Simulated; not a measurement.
# CoCeGe3, LDA: a self-consistent calculation at fixed positions

Program: an electronic-structure code (development build), plane waves with its own PAW datasets. The cell is strained, with displaced atoms. It was generated, and needn't be a real material.

## Input

Lengths are in Å, energies in eV and positions fractional. Keys for the starting density, mixing and convergence are left out.

```yaml
crystal:
  lattice:
    - [0.04717, 4.313558, 0.019095]
    - [4.358987, 0.04717, 0.017416]
    - [2.18326, 2.158635, -4.942085]
  atoms:
    - { symbol: Co, position: [0.021735, 0.97916, 0.999561] }
    - { symbol: Ce, position: [0.348759, 0.343067, 0.31801] }
    - { symbol: Ge, position: [0.727847, 0.752709, 0.481376] }
    - { symbol: Ge, position: [0.598284, 0.046637, 0.813752] }
    - { symbol: Ge, position: [0.114722, 0.622788, 0.808213] }
kpoints:
  mp_grid: { grid: [5, 5, 4], shift: [0.0, 0.0, 0.0] }
magnetization:
  spin_polarized: false
scf:
  occupations: { method: fermi_dirac, width: 0.0913 }
  lower_state_search: "off"
hamiltonian:
  pseudopotentials: { kind: paw }
  xc: lda
basis:
  ecutwfc: 420
```

## Result

- Free energy: -24110.0485 eV per cell, -4822.0097 eV per atom (its zero depends on the PAW datasets)
- Energy extrapolated to zero smearing: -24109.9496 eV per cell
- Valence electrons: 71
- k-points at the start of the run: 51
- Spin: not polarised

Electrons near each atom are the smooth valence density's integral over a sphere (radii in Å: Co 1.39, Ce 1.40, Ge 1.40). The spheres may overlap, only waves up to 11 Å⁻¹ are summed, and the values aren't ionic charges.

| Atom | Electrons |
|---|---|
| Co 1 | 17.05 |
| Ce 2 | 9.35 |
| Ge 3 | 13.09 |
| Ge 4 | 13.10 |
| Ge 5 | 13.18 |

Long-wave Fourier components of the smooth valence density, as its integral over the cell times exp(-iG·r), in electrons:

| h k l | d, Å | Re | Im |
|---|---|---|---|
| 0 0 1 | 4.960 | 8.80 | 13.4 |
| 0 1 0 | 4.002 | 13.3 | 11.9 |
| 0 1 1 | 3.979 | 8.79 | 0.42 |
| 1 0 0 | 3.968 | 8.03 | 2.71 |
| 1 0 1 | 3.943 | 14.0 | -7.52 |
| 1 1 1 | 3.099 | 8.25 | 2.27 |
| 1 -1 0 | 3.033 | 7.52 | 0.58 |
| 0 1 -1 | 2.644 | 18.5 | -8.60 |
| 1 1 0 | 2.642 | -4.61 | 18.2 |
| 1 0 -1 | 2.635 | 14.1 | -11.0 |
| 0 1 2 | 2.624 | 9.68 | 9.84 |
| 1 1 2 | 2.615 | -4.97 | -22.0 |
| 1 0 2 | 2.613 | 12.1 | 7.14 |
| 1 -1 -1 | 2.588 | -3.22 | 16.5 |

This state isn't known to be the ground state.
